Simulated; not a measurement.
# NiGaF6C, a composed functional: a self-consistent calculation at fixed positions

Program: an electronic-structure code (development build), plane waves with its own PAW datasets. The cell is a crystal's, with a point defect. It was generated, and needn't be a real material.

## Input

Lengths are in Å, energies in eV and positions fractional. Keys for the starting density, mixing and convergence are left out.

```yaml
crystal:
  lattice:
    - [2.570115, 4.397711, -0.015678]
    - [-2.545013, 4.383219, -0.008829]
    - [-2.559479, 1.44364, 4.534423]
  atoms:
    - { symbol: Ni, position: [0.530522, 0.9974, 0.486493] }
    - { symbol: Ga, position: [0.968869, 0.001516, 0.000389] }
    - { symbol: F, position: [0.417862, 0.553691, 0.246658] }
    - { symbol: F, position: [0.015104, 0.151284, 0.245061] }
    - { symbol: F, position: [0.809258, 0.778457, 0.25524] }
    - { symbol: F, position: [0.611139, 0.432172, 0.762065] }
    - { symbol: F, position: [0.994431, 0.813874, 0.757526] }
    - { symbol: F, position: [0.190603, 0.233804, 0.720526] }
    - { symbol: C, position: [0.249225, 0.381363, 0.93501] }
kpoints:
  mp_grid: { grid: [4, 5, 4], shift: [0.0, 0.5, 0.0] }
magnetization:
  spin_polarized: false
scf:
  occupations: { method: fermi_dirac }
  lower_state_search: "off"
hamiltonian:
  pseudopotentials: { kind: paw }
  xc: { exchange: { rpw86: 0.76, pbe: 0.24 }, correlation: pbe }
basis:
  ecutwfc: 420
```

## Result

- Free energy: -14794.0483 eV per cell, -1643.7831 eV per atom (its zero depends on the PAW datasets)
- Energy extrapolated to zero smearing: -14793.9284 eV per cell
- Valence electrons: 77
- k-points at the start of the run: 42
- Spin: not polarised

Electrons near each atom are the smooth valence density's integral over a sphere (radii in Å: Ni 1.38, Ga 1.40, F 0.96, C 1.06). The spheres may overlap, only waves up to 11 Å⁻¹ are summed, and the values aren't ionic charges.

| Atom | Electrons |
|---|---|
| Ni 1 | 16.92 |
| Ga 2 | 13.32 |
| F 3 | 6.66 |
| F 4 | 6.68 |
| F 5 | 6.73 |
| F 6 | 6.72 |
| F 7 | 6.71 |
| F 8 | 6.64 |
| C 9 | 3.16 |

Long-wave Fourier components of the smooth valence density, as its integral over the cell times exp(-iG·r), in electrons:

| h k l | d, Å | Re | Im |
|---|---|---|---|
| 0 0 1 | 4.535 | -2.57 | -0.86 |
| 1 0 0 | 4.207 | 1.63 | 2.81 |
| 0 1 1 | 4.194 | -0.38 | -4.72 |
| 1 1 0 | 4.185 | -0.09 | 6.69 |
| 1 0 -1 | 3.721 | 18.8 | -3.79 |
| 0 1 0 | 3.701 | 19.0 | -1.54 |
| 1 1 1 | 3.679 | 21.6 | 0.75 |
| 1 1 -1 | 2.696 | 23.5 | 1.13 |
| 0 1 2 | 2.692 | 21.5 | -0.51 |
| 1 0 1 | 2.691 | 24.1 | -0.04 |
| 1 -1 -1 | 2.558 | 6.87 | 0.69 |
| 2 1 0 | 2.547 | 9.95 | 0.89 |
| 1 2 1 | 2.534 | 7.93 | -0.39 |
| 1 0 -2 | 2.324 | -6.85 | 4.69 |

This state isn't known to be the ground state.
